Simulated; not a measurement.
# I2Na2O4H8, a composed functional: a self-consistent calculation at fixed positions

Program: an electronic-structure code (development build), plane waves with its own PAW datasets. The cell is a known structure type with other elements put in, at an estimated volume, with no exact symmetry. It was generated, and needn't be a real material.

## Input

Lengths are in Å, energies in eV and positions fractional. Keys for the starting density, mixing and convergence are left out.

```yaml
crystal:
  lattice:
    - [5.89067718, 0.00369224, -0.00932882]
    - [-2.92845442, 6.34463212, 0.00447098]
    - [-1.03869069, -3.04310825, 6.23409948]
  atoms:
    - { symbol: I, position: [0.137772, 0.877636, 0.22266] }
    - { symbol: I, position: [0.859879, 0.121059, 0.774036] }
    - { symbol: Na, position: [0.823328, 0.635465, 0.478785] }
    - { symbol: Na, position: [0.17485, 0.356068, 0.516426] }
    - { symbol: O, position: [0.380281, 0.514141, 0.281401] }
    - { symbol: O, position: [0.616888, 0.484596, 0.71021] }
    - { symbol: O, position: [0.225049, 0.721636, 0.715042] }
    - { symbol: O, position: [0.791026, 0.285573, 0.296912] }
    - { symbol: H, position: [0.38748, 0.843509, 0.735466] }
    - { symbol: H, position: [0.618199, 0.15735, 0.272045] }
    - { symbol: H, position: [0.226108, 0.753964, 0.857975] }
    - { symbol: H, position: [0.791509, 0.259322, 0.146378] }
    - { symbol: H, position: [0.27093, 0.376095, 0.150082] }
    - { symbol: H, position: [0.721274, 0.619355, 0.84971] }
    - { symbol: H, position: [0.346379, 0.628092, 0.275962] }
    - { symbol: H, position: [0.65968, 0.366245, 0.716549] }
kpoints:
  mp_grid: { grid: [4, 3, 3], shift: [0.0, 0.0, 0.0] }
magnetization:
  spin_polarized: false
scf:
  occupations: { method: fermi_dirac, width: 0.076 }
  lower_state_search: "off"
hamiltonian:
  pseudopotentials: { kind: paw }
  xc: { exchange: { pbe: 0.26, rpw86: 0.74 }, correlation: pbe }
basis:
  ecutwfc: 420
```

## Result

- Free energy: -20511.9190 eV per cell, -1281.9949 eV per atom (its zero depends on the PAW datasets)
- Energy extrapolated to zero smearing: -20511.9190 eV per cell
- Valence electrons: 84
- k-points at the start of the run: 19
- Spin: not polarised

Electrons near each atom are the smooth valence density's integral over a sphere (radii in Å: I 1.40, Na 1.40, O 0.95, H 0.66). The spheres may overlap, only waves up to 11 Å⁻¹ are summed, and the values aren't ionic charges.

| Atom | Electrons |
|---|---|
| I 1 | 15.14 |
| I 2 | 15.14 |
| Na 3 | 8.37 |
| Na 4 | 8.38 |
| O 5 | 6.07 |
| O 6 | 6.00 |
| O 7 | 6.07 |
| O 8 | 5.97 |
| H 9 | 1.17 |
| H 10 | 1.03 |
| H 11 | 1.10 |
| H 12 | 0.95 |
| H 13 | 1.09 |
| H 14 | 1.03 |
| H 15 | 1.22 |
| H 16 | 1.04 |

Long-wave Fourier components of the smooth valence density, as its integral over the cell times exp(-iG·r), in electrons:

| h k l | d, Å | Re | Im |
|---|---|---|---|
| 0 0 1 | 6.232 | -15.4 | -0.15 |
| 0 1 0 | 5.703 | -4.09 | -0.21 |
| 0 1 -1 | 5.607 | 6.61 | 0.34 |
| 1 -1 0 | 5.329 | -1.28 | 0.28 |
| 1 0 0 | 5.038 | 17.3 | -0.02 |
| 1 0 -1 | 4.783 | 13.6 | 0.00 |
| 1 -1 1 | 4.163 | -22.4 | -0.29 |
| 1 -1 -1 | 3.946 | 11.8 | 0.29 |
| 0 1 1 | 3.510 | 20.8 | 1.42 |
| 0 1 -2 | 3.443 | -18.3 | -0.32 |
| 1 1 -1 | 3.436 | 12.3 | 0.20 |
| 1 0 1 | 3.398 | -15.5 | -1.41 |
| 1 -2 1 | 3.327 | -22.6 | -0.32 |
| 1 -2 0 | 3.288 | -34.1 | 0.59 |

This state isn't known to be the ground state.
